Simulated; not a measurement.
# Lu2Ru4, PBE: a self-consistent calculation at fixed positions

Program: an electronic-structure code (development build), plane waves with its own PAW datasets. The cell is a known structure type with other elements put in, then strained and with its atoms displaced. It was generated, and needn't be a real material.

## Input

Lengths are in Å, energies in eV and positions fractional. Keys for the starting density, mixing and convergence are left out.

```yaml
crystal:
  lattice:
    - [-0.032144, 3.658497, 3.695956]
    - [3.603291, -0.009082, 3.672894]
    - [3.65102, 3.683163, -0.05681]
  atoms:
    - { symbol: Lu, position: [0.036223, 0.001878, 0.981855] }
    - { symbol: Lu, position: [0.26351, 0.216767, 0.258704] }
    - { symbol: Ru, position: [0.5563, 0.610555, 0.652942] }
    - { symbol: Ru, position: [0.141161, 0.598724, 0.644369] }
    - { symbol: Ru, position: [0.635888, 0.660161, 0.081477] }
    - { symbol: Ru, position: [0.670791, 0.138367, 0.652884] }
kpoints:
  mp_grid: { grid: [4, 4, 4], shift: [0.5, 0.0, 0.5] }
magnetization:
  spin_polarized: false
scf:
  occupations: { method: fermi_dirac }
  lower_state_search: "off"
hamiltonian:
  pseudopotentials: { kind: paw }
  xc: pbe
basis:
  ecutwfc: 420
```

## Result

- Free energy: -52979.3458 eV per cell, -8829.8910 eV per atom (its zero depends on the PAW datasets)
- Energy extrapolated to zero smearing: -52979.2616 eV per cell
- Valence electrons: 114
- k-points at the start of the run: 32
- Spin: not polarised

Electrons near each atom are the smooth valence density's integral over a sphere (radii in Å: Lu 1.40, Ru 1.40). The spheres may overlap, only waves up to 11 Å⁻¹ are summed, and the values aren't ionic charges.

| Atom | Electrons |
|---|---|
| Lu 1 | 23.14 |
| Lu 2 | 23.13 |
| Ru 3 | 15.86 |
| Ru 4 | 15.65 |
| Ru 5 | 15.46 |
| Ru 6 | 15.73 |

Long-wave Fourier components of the smooth valence density, as the integral over the cell of the density times exp(-iG·r), in electrons:

| h k l | d, Å | Re | Im |
|---|---|---|---|
| 0 0 1 | 4.295 | 8.15 | 5.93 |
| 1 0 0 | 4.257 | 0.34 | -10.0 |
| 0 1 0 | 4.221 | 6.42 | -4.08 |
| 1 1 1 | 4.208 | -6.00 | 9.16 |
| 1 1 0 | 3.712 | 5.45 | -5.75 |
| 1 0 1 | 3.675 | -1.95 | 1.57 |
| 0 1 1 | 3.643 | 1.97 | -1.29 |
| 1 0 -1 | 2.629 | 29.5 | 0.79 |
| 0 1 -1 | 2.624 | 31.2 | 10.0 |
| 2 1 1 | 2.600 | 30.0 | -17.1 |
| 1 1 2 | 2.592 | 29.4 | -10.5 |
| 1 -1 0 | 2.582 | 29.9 | 0.06 |
| 1 2 1 | 2.572 | 32.3 | 2.42 |
| 1 1 -1 | 2.253 | 19.8 | -34.6 |

This state isn't known to be the ground state.
